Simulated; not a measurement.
# Cs2AgAuSn6, a composed functional: a self-consistent calculation at fixed positions

Program: an electronic-structure code (development build), plane waves with its own PAW datasets. The cell is a known structure type with other elements put in, at an estimated volume. It was generated, and needn't be a real material.

## Input

Lengths are in Å, energies in eV and positions fractional. Keys for the starting density, mixing and convergence are left out.

```yaml
crystal:
  lattice:
    - [0.0, 5.163927, 5.163927]
    - [5.163927, 0.0, 5.163927]
    - [5.163927, 5.163927, 0.0]
  atoms:
    - { symbol: Cs, position: [0.25, 0.25, 0.25] }
    - { symbol: Cs, position: [0.75, 0.75, 0.75] }
    - { symbol: Ag, position: [0.5, 0.5, 0.5] }
    - { symbol: Au, position: [0.0, 0.0, 0.0] }
    - { symbol: Sn, position: [0.76, 0.24, 0.24] }
    - { symbol: Sn, position: [0.24, 0.76, 0.24] }
    - { symbol: Sn, position: [0.24, 0.76, 0.76] }
    - { symbol: Sn, position: [0.76, 0.24, 0.76] }
    - { symbol: Sn, position: [0.24, 0.24, 0.76] }
    - { symbol: Sn, position: [0.76, 0.76, 0.24] }
kpoints:
  mp_grid: { grid: [3, 3, 3], shift: [0.0, 0.0, 0.0] }
magnetization:
  spin_polarized: false
scf:
  occupations: { method: fermi_dirac, width: 0.065 }
  lower_state_search: "off"
hamiltonian:
  pseudopotentials: { kind: paw }
  xc: { exchange: { b88: 0.84, rpbe: 0.16 }, correlation: lyp }
basis:
  ecutwfc: 420
```

## Result

- Free energy: -68375.8621 eV per cell, -6837.5862 eV per atom (its zero depends on the PAW datasets)
- Energy extrapolated to zero smearing: -68375.8165 eV per cell
- Valence electrons: 140
- k-points at the start of the run: 4
- Spin: not polarised

Electrons near each atom are the smooth valence density's integral over a sphere (radii in Å: Cs 1.40, Ag 1.40, Au 1.40, Sn 1.40). The spheres may overlap, only waves up to 11 Å⁻¹ are summed, and the values aren't ionic charges.

| Atom | Electrons |
|---|---|
| Cs 1 | 6.77 |
| Cs 2 | 6.77 |
| Ag 3 | 18.35 |
| Au 4 | 18.62 |
| Sn 5 | 12.36 |
| Sn 6 | 12.36 |
| Sn 7 | 12.36 |
| Sn 8 | 12.36 |
| Sn 9 | 12.36 |
| Sn 10 | 12.36 |

Long-wave Fourier components of the smooth valence density, as its integral over the cell times exp(-iG·r), in electrons:

| h k l | d, Å | Re | Im |
|---|---|---|---|
| 0 0 1 | 5.963 | 4.12 | 0.00 |
| 0 1 0 | 5.963 | 4.12 | 0.00 |
| 1 0 0 | 5.963 | 4.12 | 0.00 |
| 1 1 1 | 5.963 | 4.12 | 0.00 |
| 0 1 1 | 5.164 | 43.1 | 0.00 |
| 1 0 1 | 5.164 | 43.1 | 0.00 |
| 1 1 0 | 5.164 | 43.1 | 0.00 |
| 0 1 -1 | 3.651 | 17.5 | 0.00 |
| 1 0 -1 | 3.651 | 17.5 | 0.00 |
| 1 1 2 | 3.651 | 17.5 | 0.00 |
| 1 2 1 | 3.651 | 17.5 | 0.00 |
| 1 -1 0 | 3.651 | 17.5 | 0.00 |
| 2 1 1 | 3.651 | 17.5 | 0.00 |
| 0 1 2 | 3.114 | -1.89 | 0.00 |

This state isn't known to be the ground state.
